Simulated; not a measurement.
# I2O4Sr2Hg2, a composed functional: a self-consistent calculation at fixed positions

Program: an electronic-structure code (development build), plane waves with its own PAW datasets. The cell is disordered. It was generated, and needn't be a real material.

## Input

Lengths are in Å, energies in eV and positions fractional. Keys for the starting density, mixing and convergence are left out.

```yaml
crystal:
  lattice:
    - [6.414642, 1.252868, -0.312464]
    - [0.603094, 7.125579, -1.782759]
    - [0.548359, -0.021563, 5.491699]
  atoms:
    - { symbol: I, position: [0.795948, 0.018974, 0.37679] }
    - { symbol: I, position: [0.566992, 0.564143, 0.648596] }
    - { symbol: O, position: [0.215974, 0.541427, 0.904601] }
    - { symbol: O, position: [0.832564, 0.888988, 0.827574] }
    - { symbol: O, position: [0.902018, 0.602291, 0.844864] }
    - { symbol: O, position: [0.506256, 0.106508, 0.741061] }
    - { symbol: Sr, position: [0.347655, 0.864828, 0.282992] }
    - { symbol: Sr, position: [0.054366, 0.19807, 0.911243] }
    - { symbol: Hg, position: [0.243402, 0.357239, 0.457363] }
    - { symbol: Hg, position: [0.540578, 0.382018, 0.077035] }
kpoints:
  mp_grid: { grid: [3, 3, 4], shift: [0.0, 0.0, 0.5] }
magnetization:
  spin_polarized: false
scf:
  occupations: { method: gaussian, width: 0.0695 }
  lower_state_search: "off"
hamiltonian:
  pseudopotentials: { kind: paw }
  xc:
    exchange: { pbe: { weight: 1.0, kappa: 0.732, mu: 0.2733 } }
    correlation: lyp
basis:
  ecutwfc: 420
```

## Result

- Free energy: -52294.4927 eV per cell, -5229.4493 eV per atom (its zero depends on the PAW datasets)
- Energy extrapolated to zero smearing: -52294.4900 eV per cell
- Valence electrons: 118
- k-points at the start of the run: 18
- Spin: not polarised

Electrons near each atom are the smooth valence density's integral over a sphere (radii in Å: I 1.40, O 0.95, Sr 1.40, Hg 1.40). The spheres may overlap, only waves up to 11 Å⁻¹ are summed, and the values aren't ionic charges.

| Atom | Electrons |
|---|---|
| I 1 | 14.99 |
| I 2 | 15.04 |
| O 3 | 5.38 |
| O 4 | 5.24 |
| O 5 | 5.25 |
| O 6 | 5.40 |
| Sr 7 | 7.94 |
| Sr 8 | 7.94 |
| Hg 9 | 18.57 |
| Hg 10 | 18.55 |

Long-wave Fourier components of the smooth valence density, as its integral over the cell times exp(-iG·r), in electrons:

| h k l | d, Å | Re | Im |
|---|---|---|---|
| 0 1 0 | 6.837 | -16.7 | -18.8 |
| 1 0 0 | 6.240 | -19.8 | 0.90 |
| 1 1 0 | 5.493 | 7.56 | 21.2 |
| 0 0 1 | 5.322 | -5.19 | 3.85 |
| 0 1 -1 | 4.857 | 1.50 | 11.7 |
| 1 0 1 | 4.319 | -4.65 | 8.15 |
| 1 -1 0 | 4.049 | 28.8 | 11.8 |
| 1 1 -1 | 4.032 | 4.32 | 7.49 |
| 1 0 -1 | 3.824 | 6.11 | 2.83 |
| 0 1 1 | 3.753 | -14.9 | -11.4 |
| 1 -1 1 | 3.661 | -3.30 | -15.8 |
| 1 1 1 | 3.643 | 18.3 | -11.5 |
| 1 2 0 | 3.463 | 7.72 | 7.31 |
| 0 2 0 | 3.419 | 19.1 | 11.5 |

This state isn't known to be the ground state.
